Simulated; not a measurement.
# NaOs, a composed functional: a self-consistent calculation at fixed positions

Program: an electronic-structure code (development build), plane waves with its own PAW datasets. The cell is a known structure type with other elements put in, then strained and with its atoms displaced. It was generated, and needn't be a real material.

## Input

Lengths are in Å, energies in eV and positions fractional. Keys for the starting density, mixing and convergence are left out.

```yaml
crystal:
  lattice:
    - [3.296672, -0.003768, -0.002539]
    - [-0.003768, 3.240728, 0.001535]
    - [-0.002539, 0.001535, 3.228178]
  atoms:
    - { symbol: Na, position: [0.522694, 0.52342, 0.51162] }
    - { symbol: Os, position: [0.984522, 0.006453, 0.905374] }
kpoints:
  mp_grid: { grid: [6, 6, 6], shift: [0.0, 0.0, 0.0] }
magnetization:
  spin_polarized: false
scf:
  occupations: { method: cold, width: 0.0196 }
  lower_state_search: "off"
hamiltonian:
  pseudopotentials: { kind: paw }
  xc: { exchange: r2scan, correlation: pbe }
basis:
  ecutwfc: 500
```

## Result

- Free energy: -12879.2236 eV per cell, -6439.6118 eV per atom (its zero depends on the PAW datasets)
- Energy extrapolated to zero smearing: -12879.2235 eV per cell
- Valence electrons: 25
- k-points at the start of the run: 112
- Spin: not polarised

Electrons near each atom are the smooth valence density's integral over a sphere (radii in Å: Na 1.40, Os 1.40). The spheres may overlap, only waves up to 11 Å⁻¹ are summed, and the values aren't ionic charges.

| Atom | Electrons |
|---|---|
| Na 1 | 8.85 |
| Os 2 | 14.48 |

Long-wave Fourier components of the smooth valence density, as its integral over the cell times exp(-iG·r), in electrons:

| h k l | d, Å | Re | Im |
|---|---|---|---|
| 1 0 0 | 3.297 | 3.00 | 1.95 |
| 0 1 0 | 3.241 | 2.94 | 0.61 |
| 0 0 1 | 3.228 | 1.22 | 5.96 |
| 1 -1 0 | 2.314 | 12.3 | 0.93 |
| 1 1 0 | 2.308 | 12.1 | -1.29 |
| 1 0 -1 | 2.308 | 11.6 | -3.53 |
| 1 0 1 | 2.305 | 10.7 | 2.92 |
| 0 1 1 | 2.288 | 11.1 | 2.13 |
| 0 1 -1 | 2.286 | 11.0 | -4.25 |
| 1 -1 -1 | 1.882 | -0.95 | -2.41 |
| 1 -1 1 | 1.879 | -1.67 | 3.39 |
| 1 1 -1 | 1.878 | -1.03 | -1.25 |
| 1 1 1 | 1.877 | -1.13 | 4.55 |
| 2 0 0 | 1.648 | 7.60 | -0.61 |

This state isn't known to be the ground state.
